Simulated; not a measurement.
# CFH3, r2SCAN: a self-consistent calculation at fixed positions

Program: an electronic-structure code (development build), plane waves with its own PAW datasets. The system is an isolated atom, molecule or cluster in a periodic box.

## Input

Lengths are in Å, energies in eV and positions fractional. Keys for the starting density, mixing and convergence are left out.

```yaml
crystal:
  lattice:
    - [12.611086, 0.0, 0.0]
    - [0.0, 12.632189, 0.0]
    - [0.0, 0.0, 12.381186]
  atoms:
    - { symbol: C, position: [0.536861094, 0.498782993, 0.48071355] }
    - { symbol: F, position: [0.431072795, 0.490220447, 0.484058692] }
    - { symbol: H, position: [0.565053405, 0.501656683, 0.560922801] }
    - { symbol: H, position: [0.557986636, 0.569647335, 0.439077199] }
    - { symbol: H, position: [0.568927205, 0.430352665, 0.439931118] }
kpoints:
  mp_grid: { grid: [1, 1, 1], shift: [0.0, 0.0, 0.0] }
magnetization:
  spin_polarized: false
scf:
  occupations: { method: fermi_dirac }
  lower_state_search: "off"
hamiltonian:
  pseudopotentials: { kind: paw }
  xc: r2scan
basis:
  ecutwfc: 500
```

## Result

- Free energy: -1109.1277 eV per cell, -221.8255 eV per atom (its zero depends on the PAW datasets)
- Energy extrapolated to zero smearing: -1109.1277 eV per cell
- Valence electrons: 14
- k-points at the start of the run: 1
- Spin: not polarised

Electrons near each atom are the smooth valence density's integral over a sphere (radii in Å: C 1.06, F 0.96, H 0.66). The spheres may overlap, only waves up to 11 Å⁻¹ are summed, and the values aren't ionic charges.

| Atom | Electrons |
|---|---|
| C 1 | 5.06 |
| F 2 | 6.90 |
| H 3 | 0.94 |
| H 4 | 0.92 |
| H 5 | 0.91 |

Long-wave Fourier components of the smooth valence density, as its integral over the cell times exp(-iG·r), in electrons:

| h k l | d, Å | Re | Im |
|---|---|---|---|
| 0 1 0 | 12.632 | -13.5 | -0.46 |
| 1 0 0 | 12.611 | -12.7 | -1.01 |
| 0 0 1 | 12.381 | -13.4 | -1.51 |
| 1 1 0 | 8.925 | 12.1 | 1.46 |
| 1 -1 0 | 8.925 | 12.4 | 0.67 |
| 0 1 1 | 8.842 | 12.9 | 1.86 |
| 0 1 -1 | 8.842 | 13.0 | -0.97 |
| 1 0 1 | 8.835 | 12.1 | 2.45 |
| 1 0 -1 | 8.835 | 12.2 | -0.30 |
| 1 1 1 | 7.240 | -11.5 | -2.79 |
| 1 1 -1 | 7.240 | -11.7 | -0.23 |
| 1 -1 1 | 7.240 | -11.9 | -2.03 |
| 1 -1 -1 | 7.240 | -12.0 | 0.56 |
| 0 2 0 | 6.316 | 12.2 | 0.86 |

This state isn't known to be the ground state.
